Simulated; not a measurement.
# LaP, r2SCAN: a self-consistent calculation at fixed positions

Program: an electronic-structure code (development build), plane waves with its own PAW datasets. The cell is a known structure type with other elements put in, at an estimated volume. It was generated, and needn't be a real material.

## Input

Lengths are in Å, energies in eV and positions fractional. Keys for the starting density, mixing and convergence are left out.

```yaml
crystal:
  lattice:
    - [0.0, 2.977524, 2.977524]
    - [2.977524, 0.0, 2.977524]
    - [2.977524, 2.977524, 0.0]
  atoms:
    - { symbol: La, position: [0.0, 0.0, 0.0] }
    - { symbol: P, position: [0.5, 0.5, 0.5] }
kpoints:
  mp_grid: { grid: [5, 5, 5], shift: [0.0, 0.0, 0.0] }
magnetization:
  spin_polarized: false
scf:
  occupations: { method: fermi_dirac, width: 0.1026 }
  lower_state_search: "off"
hamiltonian:
  pseudopotentials: { kind: paw }
  xc: r2scan
basis:
  ecutwfc: 500
```

## Result

- Free energy: -7027.4270 eV per cell, -3513.7135 eV per atom (its zero depends on the PAW datasets)
- Energy extrapolated to zero smearing: -7027.4185 eV per cell
- Valence electrons: 16
- k-points at the start of the run: 10
- Spin: not polarised

Electrons near each atom are the smooth valence density's integral over a sphere (radii in Å: La 1.40, P 1.39). The spheres may overlap, only waves up to 11 Å⁻¹ are summed, and the values aren't ionic charges.

| Atom | Electrons |
|---|---|
| La 1 | 8.19 |
| P 2 | 4.62 |

Long-wave Fourier components of the smooth valence density, as its integral over the cell times exp(-iG·r), in electrons:

| h k l | d, Å | Re | Im |
|---|---|---|---|
| 0 0 1 | 3.438 | 2.47 | 0.00 |
| 0 1 0 | 3.438 | 2.47 | 0.00 |
| 1 0 0 | 3.438 | 2.47 | 0.00 |
| 1 1 1 | 3.438 | 2.47 | 0.00 |
| 0 1 1 | 2.978 | 5.78 | 0.00 |
| 1 0 1 | 2.978 | 5.78 | 0.00 |
| 1 1 0 | 2.978 | 5.78 | 0.00 |
| 0 1 -1 | 2.105 | 2.12 | 0.00 |
| 1 0 -1 | 2.105 | 2.12 | 0.00 |
| 1 1 2 | 2.105 | 2.12 | 0.00 |
| 1 2 1 | 2.105 | 2.12 | 0.00 |
| 1 -1 0 | 2.105 | 2.12 | 0.00 |
| 2 1 1 | 2.105 | 2.12 | 0.00 |
| 0 1 2 | 1.796 | 0.89 | 0.00 |

This state isn't known to be the ground state.
